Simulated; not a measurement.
# MnAuSb, PBE: a self-consistent calculation at fixed positions

Program: an electronic-structure code (development build), plane waves with its own PAW datasets. The cell is a slab in vacuum. It was generated, and needn't be a real material.

## Input

Lengths are in Å, energies in eV and positions fractional. Keys for the starting density, mixing and convergence are left out.

```yaml
crystal:
  lattice:
    - [4.59483, 0.0, 0.0]
    - [2.300035, 3.97334, 0.0]
    - [0.0, 0.0, 15.31719]
  atoms:
    - { symbol: Mn, position: [0.716399, 0.779962, 0.179062] }
    - { symbol: Au, position: [0.399585, 0.439243, 0.120789] }
    - { symbol: Sb, position: [0.073203, 0.111505, 0.061385] }
kpoints:
  mp_grid: { grid: [5, 5, 1], shift: [0.5, 0.5, 0.0] }
magnetization:
  spin_polarized: false
scf:
  occupations: { method: methfessel_paxton, width: 0.0268 }
  lower_state_search: "off"
hamiltonian:
  pseudopotentials: { kind: paw }
  xc: pbe
basis:
  ecutwfc: 420
```

## Result

- Free energy: -23528.3796 eV per cell, -7842.7932 eV per atom (its zero depends on the PAW datasets)
- Energy extrapolated to zero smearing: -23528.3792 eV per cell
- Valence electrons: 49
- k-points at the start of the run: 13
- Spin: not polarised

Electrons near each atom are the smooth valence density's integral over a sphere (radii in Å: Mn 1.40, Au 1.40, Sb 1.40). The spheres may overlap, only waves up to 11 Å⁻¹ are summed, and the values aren't ionic charges.

| Atom | Electrons |
|---|---|
| Mn 1 | 13.91 |
| Au 2 | 17.84 |
| Sb 3 | 12.96 |

Long-wave Fourier components of the smooth valence density, as its integral over the cell times exp(-iG·r), in electrons:

| h k l | d, Å | Re | Im |
|---|---|---|---|
| 0 0 1 | 15.317 | 33.4 | -31.6 |
| 0 0 2 | 7.659 | 1.90 | -37.9 |
| 0 0 3 | 5.106 | -18.1 | -20.3 |
| 1 1 0 | 3.979 | -0.03 | 1.98 |
| 1 0 0 | 3.977 | -4.40 | -1.58 |
| 0 1 0 | 3.973 | -2.80 | -0.57 |
| 1 1 1 | 3.851 | 8.47 | 3.41 |
| 1 1 -1 | 3.851 | -0.14 | -4.33 |
| 1 0 1 | 3.849 | 2.34 | 1.14 |
| 1 0 -1 | 3.849 | -3.38 | -11.8 |
| 0 1 1 | 3.846 | 3.22 | -1.11 |
| 0 1 -1 | 3.846 | -5.22 | -9.00 |
| 0 0 4 | 3.829 | -16.2 | -0.43 |
| 1 1 2 | 3.531 | 14.9 | -6.73 |

This state isn't known to be the ground state.
